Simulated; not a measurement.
# Sn2Nb2Rh2, a composed functional: a self-consistent calculation at fixed positions

Program: an electronic-structure code (development build), plane waves with its own PAW datasets. The cell is strained, with displaced atoms. It was generated, and needn't be a real material.

## Input

Lengths are in Å, energies in eV and positions fractional. Keys for the starting density, mixing and convergence are left out.

```yaml
crystal:
  lattice:
    - [-2.963359, -0.019411, 3.111849]
    - [2.916217, -0.071012, 3.064707]
    - [-0.051601, 6.166262, -0.090422]
  atoms:
    - { symbol: Sn, position: [0.996649, 0.517615, 0.24952] }
    - { symbol: Sn, position: [0.512969, 0.011309, 0.757618] }
    - { symbol: Nb, position: [0.992436, 0.988521, 0.986169] }
    - { symbol: Nb, position: [0.490277, 0.488884, 0.494895] }
    - { symbol: Rh, position: [0.006875, 0.988438, 0.512472] }
    - { symbol: Rh, position: [0.493929, 0.493135, 0.017327] }
kpoints:
  mp_grid: { grid: [4, 4, 3], shift: [0.5, 0.5, 0.5] }
magnetization:
  spin_polarized: false
scf:
  occupations: { method: gaussian, width: 0.0188 }
  lower_state_search: "off"
hamiltonian:
  pseudopotentials: { kind: paw }
  xc:
    exchange: { pbe: { weight: 1.0, kappa: 1.13, mu: 0.1804 } }
    correlation: { pbe: { weight: 1.0, beta: 0.0631 } }
basis:
  ecutwfc: 420
```

## Result

- Free energy: -33806.1449 eV per cell, -5634.3575 eV per atom (its zero depends on the PAW datasets)
- Energy extrapolated to zero smearing: -33806.1435 eV per cell
- Valence electrons: 88
- k-points at the start of the run: 24
- Spin: not polarised

Electrons near each atom are the smooth valence density's integral over a sphere (radii in Å: Sn 1.40, Nb 1.40, Rh 1.40). The spheres may overlap, only waves up to 11 Å⁻¹ are summed, and the values aren't ionic charges.

| Atom | Electrons |
|---|---|
| Sn 1 | 12.95 |
| Sn 2 | 12.98 |
| Nb 3 | 11.44 |
| Nb 4 | 11.37 |
| Rh 5 | 16.39 |
| Rh 6 | 16.42 |

Long-wave Fourier components of the smooth valence density, as the integral over the cell of the density times exp(-iG·r), in electrons:

| h k l | d, Å | Re | Im |
|---|---|---|---|
| 0 0 1 | 6.164 | 0.54 | 0.12 |
| 1 0 0 | 4.292 | 0.04 | -0.15 |
| 0 1 0 | 4.224 | 0.03 | 0.83 |
| 0 1 -1 | 3.538 | -9.35 | -22.0 |
| 1 0 -1 | 3.535 | -8.08 | 16.2 |
| 1 0 1 | 3.509 | -9.32 | -14.2 |
| 0 1 1 | 3.432 | -6.30 | 20.9 |
| 1 1 0 | 3.087 | 19.0 | 5.02 |
| 0 0 2 | 3.082 | 18.5 | -1.67 |
| 1 -1 0 | 2.939 | 18.1 | -2.46 |
| 1 1 -1 | 2.793 | 0.02 | 0.40 |
| 1 1 1 | 2.728 | -0.88 | 0.60 |
| 1 -1 1 | 2.671 | -1.31 | 0.94 |
| 1 -1 -1 | 2.635 | 0.61 | 0.98 |

This state isn't known to be the ground state.
